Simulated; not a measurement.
# Na2Si4In2K4, PBE with spin-orbit coupling: a self-consistent calculation at fixed positions

Program: an electronic-structure code (development build), plane waves with its own PAW datasets. The cell is a known structure type with other elements put in, then strained and with its atoms displaced. It was generated, and needn't be a real material.

## Input

Lengths are in Å, energies in eV and positions fractional. Keys for the starting density, mixing and convergence are left out.

```yaml
crystal:
  lattice:
    - [0.01447, 0.313785, 6.424702]
    - [6.713483, -0.129424, 0.014444]
    - [3.203394, 7.840382, -2.851509]
  atoms:
    - { symbol: Na, position: [0.214026, 0.969027, 0.021911] }
    - { symbol: Na, position: [0.724144, 0.997663, 0.9986] }
    - { symbol: Si, position: [0.599755, 0.599284, 0.185578] }
    - { symbol: Si, position: [0.349691, 0.358167, 0.778491] }
    - { symbol: Si, position: [0.927188, 0.848389, 0.798875] }
    - { symbol: Si, position: [0.122807, 0.213024, 0.184984] }
    - { symbol: In, position: [0.712588, 0.507458, 0.965631] }
    - { symbol: In, position: [0.236168, 0.542116, 0.96815] }
    - { symbol: K, position: [0.817433, 0.421338, 0.640887] }
    - { symbol: K, position: [0.103844, 0.628979, 0.334155] }
    - { symbol: K, position: [0.627008, 0.106864, 0.342502] }
    - { symbol: K, position: [0.27323, 0.950894, 0.612097] }
kpoints:
  mp_grid: { grid: [3, 3, 3], shift: [0.0, 0.5, 0.0] }
magnetization:
  noncollinear: true
  spin_orbit: true
scf:
  occupations: { method: fermi_dirac }
hamiltonian:
  pseudopotentials: { kind: paw_fr }
  xc: pbe
basis:
  ecutwfc: 420
```

## Result

- Free energy: -22864.2209 eV per cell, -1905.3517 eV per atom (its zero depends on the PAW datasets)
- Energy extrapolated to zero smearing: -22864.0981 eV per cell
- Valence electrons: 96
- k-points at the start of the run: 14
- Spin: spinor wavefunctions, with every site's spin moment under 0.01 μB

Electrons near each atom are the smooth valence density's integral over a sphere (radii in Å: Na 1.40, Si 1.40, In 1.40, K 1.40). The spheres may overlap, only waves up to 11 Å⁻¹ are summed, and the values aren't ionic charges.

| Atom | Electrons |
|---|---|
| Na 1 | 8.46 |
| Na 2 | 8.36 |
| Si 3 | 3.14 |
| Si 4 | 3.01 |
| Si 5 | 3.10 |
| Si 6 | 3.02 |
| In 7 | 11.52 |
| In 8 | 11.63 |
| K 9 | 7.85 |
| K 10 | 7.85 |
| K 11 | 7.87 |
| K 12 | 7.86 |

Long-wave Fourier components of the smooth valence density, as its integral over the cell times exp(-iG·r), in electrons:

| h k l | d, Å | Re | Im |
|---|---|---|---|
| 0 0 1 | 8.031 | 24.8 | 1.98 |
| 0 1 0 | 6.276 | -6.61 | 3.53 |
| 1 0 0 | 6.148 | 2.29 | -1.39 |
| 0 1 1 | 6.110 | -7.28 | 0.24 |
| 1 0 -1 | 5.768 | -1.52 | -1.01 |
| 1 1 0 | 4.649 | 4.89 | 0.89 |
| 1 -1 -1 | 4.617 | 5.77 | 1.79 |
| 1 0 1 | 4.309 | -2.20 | 1.51 |
| 0 1 -1 | 4.264 | -6.16 | 9.27 |
| 1 -1 0 | 4.173 | -13.8 | -9.85 |
| 0 1 2 | 4.110 | -2.28 | -2.92 |
| 1 1 1 | 4.097 | 15.7 | 4.83 |
| 0 0 2 | 4.015 | 19.2 | 3.50 |
| 1 1 -1 | 3.954 | -6.67 | -0.32 |

This state isn't known to be the ground state.
